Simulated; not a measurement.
# Ni2N6, PBEsol: a self-consistent calculation at fixed positions

Program: an electronic-structure code (development build), plane waves with its own PAW datasets. The cell is a known structure type with other elements put in, at an estimated volume. It was generated, and needn't be a real material.

## Input

Lengths are in Å, energies in eV and positions fractional. Keys for the starting density, mixing and convergence are left out.

```yaml
crystal:
  lattice:
    - [4.62141574, 0.0, 0.0]
    - [-2.31070787, 4.00226565, 0.0]
    - [-2.31070787, 1.33408855, 4.19503286]
  atoms:
    - { symbol: Ni, position: [0.0, 0.0, 0.0] }
    - { symbol: Ni, position: [0.5, 0.5, 0.5] }
    - { symbol: "N", position: [0.8838, 0.75, 0.75] }
    - { symbol: "N", position: [0.25, 0.3838, 0.75] }
    - { symbol: "N", position: [0.6162, 0.1162, 0.75] }
    - { symbol: "N", position: [0.1162, 0.25, 0.25] }
    - { symbol: "N", position: [0.75, 0.6162, 0.25] }
    - { symbol: "N", position: [0.3838, 0.8838, 0.25] }
kpoints:
  mp_grid: { grid: [5, 5, 4], shift: [0.0, 0.0, 0.0] }
magnetization:
  spin_polarized: false
scf:
  occupations: { method: fermi_dirac }
  lower_state_search: "off"
hamiltonian:
  pseudopotentials: { kind: paw }
  xc: pbesol
basis:
  ecutwfc: 420
```

## Result

- Free energy: -13862.4714 eV per cell, -1732.8089 eV per atom (its zero depends on the PAW datasets)
- Energy extrapolated to zero smearing: -13862.3567 eV per cell
- Valence electrons: 66
- k-points at the start of the run: 33
- Spin: not polarised

Electrons near each atom are the smooth valence density's integral over a sphere (radii in Å: Ni 1.38, N 1.02). The spheres may overlap, only waves up to 11 Å⁻¹ are summed, and the values aren't ionic charges.

| Atom | Electrons |
|---|---|
| Ni 1 | 19.92 |
| Ni 2 | 19.92 |
| N 3 | 4.56 |
| N 4 | 4.56 |
| N 5 | 4.56 |
| N 6 | 4.56 |
| N 7 | 4.56 |
| N 8 | 4.56 |

Long-wave Fourier components of the smooth valence density, as its integral over the cell times exp(-iG·r), in electrons:

| h k l | d, Å | Re | Im |
|---|---|---|---|
| 0 1 1 | 3.377 | 30.5 | 0.00 |
| 1 0 -1 | 3.377 | 30.5 | 0.00 |
| 1 -1 0 | 3.377 | 30.5 | 0.00 |
| 0 1 -1 | 2.474 | 22.5 | 0.00 |
| 1 0 1 | 2.474 | 22.5 | 0.00 |
| 1 -1 -2 | 2.474 | 22.5 | 0.00 |
| 1 1 0 | 2.311 | 16.1 | 0.00 |
| 1 -2 -1 | 2.311 | 16.1 | 0.00 |
| 2 -1 -1 | 2.311 | 16.1 | 0.00 |
| 0 0 2 | 2.098 | 8.85 | 0.00 |
| 1 1 1 | 2.024 | -9.83 | 0.00 |
| 1 1 -1 | 2.024 | 9.83 | 0.00 |
| 1 -2 0 | 2.024 | -9.83 | 0.00 |
| 1 -2 -2 | 2.024 | 9.83 | 0.00 |

This state isn't known to be the ground state.
